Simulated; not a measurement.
# Se4CrNb2, a composed functional: a self-consistent calculation at fixed positions

Program: an electronic-structure code (development build), plane waves with its own PAW datasets. The cell is a crystal's, with a point defect. It was generated, and needn't be a real material.

## Input

Lengths are in Å, energies in eV and positions fractional. Keys for the starting density, mixing and convergence are left out.

```yaml
crystal:
  lattice:
    - [-0.020013, 3.527366, -0.000333]
    - [3.995728, -1.787057, 5.431988]
    - [3.054401, -0.016956, -5.435321]
  atoms:
    - { symbol: Se, position: [0.674705, 0.262894, 0.943024] }
    - { symbol: Se, position: [0.317851, 0.751417, 0.064819] }
    - { symbol: Se, position: [0.050009, 0.018121, 0.044183] }
    - { symbol: Se, position: [0.949703, 0.780863, 0.508142] }
    - { symbol: Cr, position: [0.108404, 0.191851, 0.465691] }
    - { symbol: Nb, position: [0.286706, 0.519559, 0.32513] }
    - { symbol: Nb, position: [0.731528, 0.461419, 0.682113] }
kpoints:
  mp_grid: { grid: [5, 3, 3], shift: [0.5, 0.5, 0.0] }
magnetization:
  spin_polarized: false
scf:
  occupations: { method: fermi_dirac, width: 0.0154 }
  lower_state_search: "off"
hamiltonian:
  pseudopotentials: { kind: paw }
  xc:
    exchange: { pbe: { weight: 1.0, kappa: 0.583, mu: 0.1917 } }
    correlation: { pbe: { weight: 1.0, beta: 0.0607 } }
basis:
  ecutwfc: 420
```

## Result

- Free energy: -34242.9803 eV per cell, -4891.8543 eV per atom (its zero depends on the PAW datasets)
- Energy extrapolated to zero smearing: -34242.9784 eV per cell
- Valence electrons: 104
- k-points at the start of the run: 23
- Spin: not polarised

Electrons near each atom are the smooth valence density's integral over a sphere (radii in Å: Se 1.40, Cr 1.40, Nb 1.40). The spheres may overlap, only waves up to 11 Å⁻¹ are summed, and the values aren't ionic charges.

| Atom | Electrons |
|---|---|
| Se 1 | 15.13 |
| Se 2 | 15.15 |
| Se 3 | 15.15 |
| Se 4 | 15.34 |
| Cr 5 | 13.47 |
| Nb 6 | 11.50 |
| Nb 7 | 11.48 |

Long-wave Fourier components of the smooth valence density, as its integral over the cell times exp(-iG·r), in electrons:

| h k l | d, Å | Re | Im |
|---|---|---|---|
| 0 1 0 | 6.136 | -1.01 | -0.52 |
| 0 0 1 | 5.678 | 4.28 | -6.19 |
| 0 1 -1 | 5.434 | 4.14 | 1.24 |
| 0 1 1 | 3.507 | 20.0 | -7.60 |
| 1 -1 0 | 3.399 | 5.00 | -8.78 |
| 1 0 0 | 3.381 | 17.1 | -6.44 |
| 0 2 -1 | 3.336 | 9.40 | 2.61 |
| 0 1 -2 | 3.113 | 4.80 | 7.25 |
| 1 0 -1 | 3.075 | 6.64 | 2.64 |
| 0 2 0 | 3.068 | -15.8 | -0.91 |
| 1 -1 1 | 3.062 | -3.97 | -4.00 |
| 0 0 2 | 2.839 | 34.7 | -3.12 |
| 1 -1 -1 | 2.789 | -35.3 | 5.99 |
| 1 0 1 | 2.760 | -34.3 | -3.58 |

This state isn't known to be the ground state.
